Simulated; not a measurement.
# DyIn, PBE: a self-consistent calculation at fixed positions

Program: an electronic-structure code (development build), plane waves with its own PAW datasets. The cell is a known structure type with other elements put in, then strained and with its atoms displaced. It was generated, and needn't be a real material.

## Input

Lengths are in Å, energies in eV and positions fractional. Keys for the starting density, mixing and convergence are left out.

```yaml
crystal:
  lattice:
    - [3.744873, 0.00417, -0.008635]
    - [0.00417, 3.741991, 0.004039]
    - [-0.008635, 0.004039, 3.770834]
  atoms:
    - { symbol: Dy, position: [0.99298, 0.998824, 0.001835], spin: 5.0 }
    - { symbol: In, position: [0.491155, 0.489613, 0.499833], spin: 0.0 }
kpoints:
  mp_grid: { grid: [5, 5, 5], shift: [0.5, 0.0, 0.0] }
magnetization:
  spin_polarized: true
scf:
  occupations: { method: fermi_dirac }
hamiltonian:
  pseudopotentials: { kind: paw }
  xc: pbe
basis:
  ecutwfc: 420
```

## Result

- Free energy: -16204.2733 eV per cell, -8102.1367 eV per atom (its zero depends on the PAW datasets)
- Energy extrapolated to zero smearing: -16204.1892 eV per cell
- Valence electrons: 33
- k-points at the start of the run: 63
- Spin: collinear
- Total spin moment of the cell: about 4.7 μB

Electrons near each atom are the smooth valence density's integral over a sphere (radii in Å: Dy 1.40, In 1.40). The spheres may overlap, only waves up to 11 Å⁻¹ are summed, and the values aren't ionic charges. The spin moments are the program's own, from other spheres that don't overlap.

| Atom | Electrons | Spin moment, μB |
|---|---|---|
| Dy 1 | 17.82 | 4.62 |
| In 2 | 11.56 | -0.02 |

Long-wave Fourier components of the smooth valence density, as its integral over the cell times exp(-iG·r), in electrons:

| h k l | d, Å | Re | Im |
|---|---|---|---|
| 0 0 1 | 3.771 | 5.45 | -0.18 |
| 1 0 0 | 3.745 | 5.42 | 0.14 |
| 0 1 0 | 3.742 | 5.45 | -0.48 |
| 1 0 -1 | 2.663 | 18.2 | 1.00 |
| 0 1 1 | 2.659 | 18.2 | 0.40 |
| 0 1 -1 | 2.653 | 18.1 | 0.65 |
| 1 0 1 | 2.651 | 18.1 | 0.75 |
| 1 1 0 | 2.650 | 18.1 | 1.40 |
| 1 -1 0 | 2.644 | 18.1 | 0.35 |
| 1 1 -1 | 2.170 | 4.35 | -0.02 |
| 1 -1 -1 | 2.170 | 4.32 | 0.52 |
| 1 1 1 | 2.166 | 4.36 | -0.25 |
| 1 -1 1 | 2.160 | 4.33 | 0.28 |
| 0 0 2 | 1.885 | 12.3 | -0.18 |

This state isn't known to be the ground state. An open f shell has many self-consistent states, and a run often ends in a higher one.
